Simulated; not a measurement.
# Te4B4, LDA: a self-consistent calculation at fixed positions

Program: an electronic-structure code (development build), plane waves with its own PAW datasets. The cell is a slab in vacuum. It was generated, and needn't be a real material.

## Input

Lengths are in Å, energies in eV and positions fractional. Keys for the starting density, mixing and convergence are left out.

```yaml
crystal:
  lattice:
    - [4.050528, 0.0, 0.0]
    - [1.959258, -3.530218, 0.0]
    - [0.0, 0.0, 25.431651]
  atoms:
    - { symbol: Te, position: [0.720833, 0.754227, 0.097816] }
    - { symbol: Te, position: [0.050811, 0.069534, 0.227233] }
    - { symbol: Te, position: [0.358089, 0.378276, 0.360383] }
    - { symbol: Te, position: [0.70718, 0.710501, 0.48813] }
    - { symbol: B, position: [0.09464, 0.085697, 0.033219] }
    - { symbol: B, position: [0.40126, 0.411519, 0.163276] }
    - { symbol: B, position: [0.70703, 0.735262, 0.290937] }
    - { symbol: B, position: [0.047717, 0.054565, 0.426426] }
kpoints:
  mp_grid: { grid: [5, 5, 1], shift: [0.0, 0.0, 0.0] }
magnetization:
  spin_polarized: false
scf:
  occupations: { method: fermi_dirac }
  lower_state_search: "off"
hamiltonian:
  pseudopotentials: { kind: paw }
  xc: lda
basis:
  ecutwfc: 420
```

## Result

- Free energy: -27892.8777 eV per cell, -3486.6097 eV per atom (its zero depends on the PAW datasets)
- Energy extrapolated to zero smearing: -27892.7946 eV per cell
- Valence electrons: 76
- k-points at the start of the run: 13
- Spin: not polarised

Electrons near each atom are the smooth valence density's integral over a sphere (radii in Å: Te 1.40, B 1.15). The spheres may overlap, only waves up to 11 Å⁻¹ are summed, and the values aren't ionic charges.

| Atom | Electrons |
|---|---|
| Te 1 | 13.91 |
| Te 2 | 13.88 |
| Te 3 | 13.86 |
| Te 4 | 13.87 |
| B 5 | 1.93 |
| B 6 | 2.04 |
| B 7 | 2.02 |
| B 8 | 2.03 |

Long-wave Fourier components of the smooth valence density, as its integral over the cell times exp(-iG·r), in electrons:

| h k l | d, Å | Re | Im |
|---|---|---|---|
| 0 0 1 | 25.432 | -9.70 | -45.5 |
| 0 0 2 | 12.716 | 3.32 | -1.42 |
| 0 0 3 | 8.477 | -10.8 | -13.7 |
| 0 0 4 | 6.358 | 2.03 | -1.66 |
| 0 0 5 | 5.086 | -11.0 | -5.22 |
| 0 0 6 | 4.239 | -0.39 | -6.66 |
| 0 0 7 | 3.633 | -29.1 | 8.83 |
| 1 0 0 | 3.542 | -0.29 | 8.42 |
| 0 1 0 | 3.530 | 0.92 | 8.50 |
| 1 0 1 | 3.508 | 3.68 | -1.07 |
| 1 0 -1 | 3.508 | 8.77 | 4.83 |
| 0 1 1 | 3.497 | 5.55 | -1.88 |
| 0 1 -1 | 3.497 | 11.1 | 4.59 |
| 1 1 0 | 3.485 | -11.8 | -4.96 |

This state isn't known to be the ground state.
